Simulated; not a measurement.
# NiSnTh, a composed functional: a self-consistent calculation at fixed positions

Program: an electronic-structure code (development build), plane waves with its own PAW datasets. The cell is strained, with displaced atoms. It was generated, and needn't be a real material.

## Input

Lengths are in Å, energies in eV and positions fractional. Keys for the starting density, mixing and convergence are left out.

```yaml
crystal:
  lattice:
    - [-0.000398, 3.378694, 3.394706]
    - [3.363293, 0.007939, 3.386368]
    - [3.366566, 3.373629, 0.004666]
  atoms:
    - { symbol: Ni, position: [0.043816, 0.984902, 0.99065], spin: 2.0 }
    - { symbol: Sn, position: [0.271878, 0.260099, 0.210509] }
    - { symbol: Th, position: [0.756713, 0.77245, 0.707294] }
kpoints:
  mp_grid: { grid: [3, 3, 3], shift: [0, 0, 0] }
magnetization:
  spin_polarized: true
scf:
  occupations: { method: fermi_dirac }
hamiltonian:
  pseudopotentials: { kind: paw }
  xc: { preset: r2scan0, exx: 0.301 }
basis:
  ecutwfc: 500
```

## Result

The hybrid ran on the mesh above. Its free energy and density were then corrected to a 5×5×5 mesh, by adding the change that an r2SCAN run showed between the two meshes.

- Free energy: -25122.8786 eV per cell, -8374.2929 eV per atom (its zero depends on the PAW datasets)
- Valence electrons: 44
- k-points at the start of the run: 14
- Spin: collinear, with every site's spin moment under 0.01 μB

Electrons near each atom are the smooth valence density's integral over a sphere (radii in Å: Ni 1.38, Sn 1.40, Th 1.40). The spheres may overlap, only waves up to 11 Å⁻¹ are summed, and the values aren't ionic charges.

| Atom | Electrons |
|---|---|
| Ni 1 | 17.76 |
| Sn 2 | 12.33 |
| Th 3 | 8.39 |

Long-wave Fourier components of the smooth valence density, as its integral over the cell times exp(-iG·r), in electrons:

| h k l | d, Å | Re | Im |
|---|---|---|---|
| 1 0 0 | 3.902 | 13.6 | -8.29 |
| 1 1 1 | 3.902 | 15.2 | 2.33 |
| 0 0 1 | 3.895 | 16.2 | -3.22 |
| 0 1 0 | 3.890 | 15.4 | -2.77 |
| 1 1 0 | 3.388 | 0.84 | 0.05 |
| 1 0 1 | 3.372 | 0.69 | -5.15 |
| 0 1 1 | 3.365 | 0.90 | -0.02 |
| 2 1 1 | 2.395 | 19.6 | -5.17 |
| 1 0 -1 | 2.389 | 19.2 | -6.97 |
| 1 2 1 | 2.386 | 20.6 | -0.54 |
| 0 1 -1 | 2.385 | 20.0 | -2.34 |
| 1 1 2 | 2.383 | 20.0 | 1.81 |
| 1 -1 0 | 2.381 | 19.6 | -4.62 |
| 2 1 0 | 2.044 | 11.0 | -0.78 |

This state isn't known to be the ground state.
